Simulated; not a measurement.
# La2O2S, revPBE0: a self-consistent calculation at fixed positions

Program: an electronic-structure code (development build), plane waves with its own PAW datasets. The cell is a known structure type with other elements put in, at an estimated volume. It was generated, and needn't be a real material.

## Input

Lengths are in Å, energies in eV and positions fractional. Keys for the starting density, mixing and convergence are left out.

```yaml
crystal:
  lattice:
    - [2.020502, 3.499608, 0.0]
    - [-2.020502, 3.499608, 0.0]
    - [0.0, 0.0, 7.073245]
  atoms:
    - { symbol: La, position: [0.3333, 0.3334, 0.29] }
    - { symbol: La, position: [0.6667, 0.6666, 0.71] }
    - { symbol: O, position: [0.3333, 0.3334, 0.62] }
    - { symbol: O, position: [0.6667, 0.6666, 0.38] }
    - { symbol: S, position: [0.0, 0.0, 0.0] }
kpoints:
  mp_grid: { grid: [3, 3, 2], shift: [0, 0, 0] }
magnetization:
  spin_polarized: false
scf:
  occupations: { method: fermi_dirac, width: 0.0151 }
hamiltonian:
  pseudopotentials: { kind: paw }
  xc: revpbe0
basis:
  ecutwfc: 420
```

## Result

The hybrid ran on the mesh above. Its free energy and density were then corrected to a 5×5×3 mesh, by adding the change that a revPBE run showed between the two meshes.

- Free energy: -14569.6326 eV per cell, -2913.9265 eV per atom (its zero depends on the PAW datasets)
- Valence electrons: 40
- k-points at the start of the run: 8
- Spin: not polarised

Electrons near each atom are the smooth valence density's integral over a sphere (radii in Å: La 1.40, O 0.95, S 1.32). The spheres may overlap, only waves up to 11 Å⁻¹ are summed, and the values aren't ionic charges.

| Atom | Electrons |
|---|---|
| La 1 | 8.20 |
| La 2 | 8.20 |
| O 3 | 5.75 |
| O 4 | 5.75 |
| S 5 | 5.39 |

Long-wave Fourier components of the smooth valence density, as its integral over the cell times exp(-iG·r), in electrons:

| h k l | d, Å | Re | Im |
|---|---|---|---|
| 0 0 1 | 7.073 | -7.46 | 0.00 |
| 0 0 2 | 3.537 | -4.83 | 0.00 |
| 0 1 0 | 3.500 | -6.77 | 0.00 |
| 1 0 0 | 3.500 | -6.76 | 0.00 |
| 1 1 0 | 3.500 | -6.76 | 0.00 |
| 0 1 1 | 3.137 | 5.92 | 0.00 |
| 0 1 -1 | 3.137 | 9.16 | 0.00 |
| 1 0 1 | 3.137 | 5.91 | 0.00 |
| 1 0 -1 | 3.137 | 9.16 | 0.00 |
| 1 1 1 | 3.137 | 9.16 | 0.00 |
| 1 1 -1 | 3.137 | 5.91 | 0.00 |
| 0 1 2 | 2.488 | -0.59 | 0.00 |
| 0 1 -2 | 2.488 | 8.42 | 0.00 |
| 1 0 2 | 2.488 | -0.60 | 0.00 |

This state isn't known to be the ground state.
